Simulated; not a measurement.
# PbRb2Cl6, LDA: a self-consistent calculation at fixed positions

Program: an electronic-structure code (development build), plane waves with its own PAW datasets. The cell matches entry 1010179 of the Crystallography Open Database, at 0.991 times its volume per atom.

## Input

Lengths are in Å, energies in eV and positions fractional. Keys for the starting density, mixing and convergence are left out.

```yaml
crystal:
  lattice:
    - [0.0, 5.08179416, 5.08179416]
    - [5.08179416, 0.0, 5.08179416]
    - [5.08179416, 5.08179416, 0.0]
  atoms:
    - { symbol: Pb, position: [0.0, 0.0, 0.0] }
    - { symbol: Rb, position: [0.25, 0.25, 0.25] }
    - { symbol: Rb, position: [0.75, 0.75, 0.75] }
    - { symbol: Cl, position: [0.755, 0.245, 0.245] }
    - { symbol: Cl, position: [0.245, 0.755, 0.245] }
    - { symbol: Cl, position: [0.245, 0.755, 0.755] }
    - { symbol: Cl, position: [0.755, 0.245, 0.755] }
    - { symbol: Cl, position: [0.245, 0.245, 0.755] }
    - { symbol: Cl, position: [0.755, 0.755, 0.245] }
kpoints:
  mp_grid: { grid: [3, 3, 3], shift: [0.0, 0.0, 0.0] }
magnetization:
  spin_polarized: false
scf:
  occupations: { method: gaussian, width: 0.0214 }
  lower_state_search: "off"
hamiltonian:
  pseudopotentials: { kind: paw }
  xc: lda
basis:
  ecutwfc: 420
```

## Result

- Free energy: -24219.8444 eV per cell, -2691.0938 eV per atom (its zero depends on the PAW datasets)
- Energy extrapolated to zero smearing: -24219.8444 eV per cell
- Valence electrons: 74
- k-points at the start of the run: 4
- Spin: not polarised

Electrons near each atom are the smooth valence density's integral over a sphere (radii in Å: Pb 1.40, Rb 1.40, Cl 1.28). The spheres may overlap, only waves up to 11 Å⁻¹ are summed, and the values aren't ionic charges.

| Atom | Electrons |
|---|---|
| Pb 1 | 12.12 |
| Rb 2 | 7.42 |
| Rb 3 | 7.42 |
| Cl 4 | 6.17 |
| Cl 5 | 6.17 |
| Cl 6 | 6.17 |
| Cl 7 | 6.17 |
| Cl 8 | 6.17 |
| Cl 9 | 6.17 |

Long-wave Fourier components of the smooth valence density, as its integral over the cell times exp(-iG·r), in electrons:

| h k l | d, Å | Re | Im |
|---|---|---|---|
| 0 0 1 | 5.868 | 12.5 | 0.00 |
| 0 1 0 | 5.868 | 12.5 | 0.00 |
| 1 0 0 | 5.868 | 12.5 | 0.00 |
| 1 1 1 | 5.868 | 12.5 | 0.00 |
| 0 1 1 | 5.082 | 8.74 | 0.00 |
| 1 0 1 | 5.082 | 8.74 | 0.00 |
| 1 1 0 | 5.082 | 8.74 | 0.00 |
| 0 1 -1 | 3.593 | 10.1 | 0.00 |
| 1 0 -1 | 3.593 | 10.1 | 0.00 |
| 1 1 2 | 3.593 | 10.1 | 0.00 |
| 1 -1 0 | 3.593 | 10.1 | 0.00 |
| 1 2 1 | 3.593 | 10.1 | 0.00 |
| 2 1 1 | 3.593 | 10.1 | 0.00 |
| 0 1 2 | 3.064 | 7.32 | 0.00 |

This state isn't known to be the ground state.
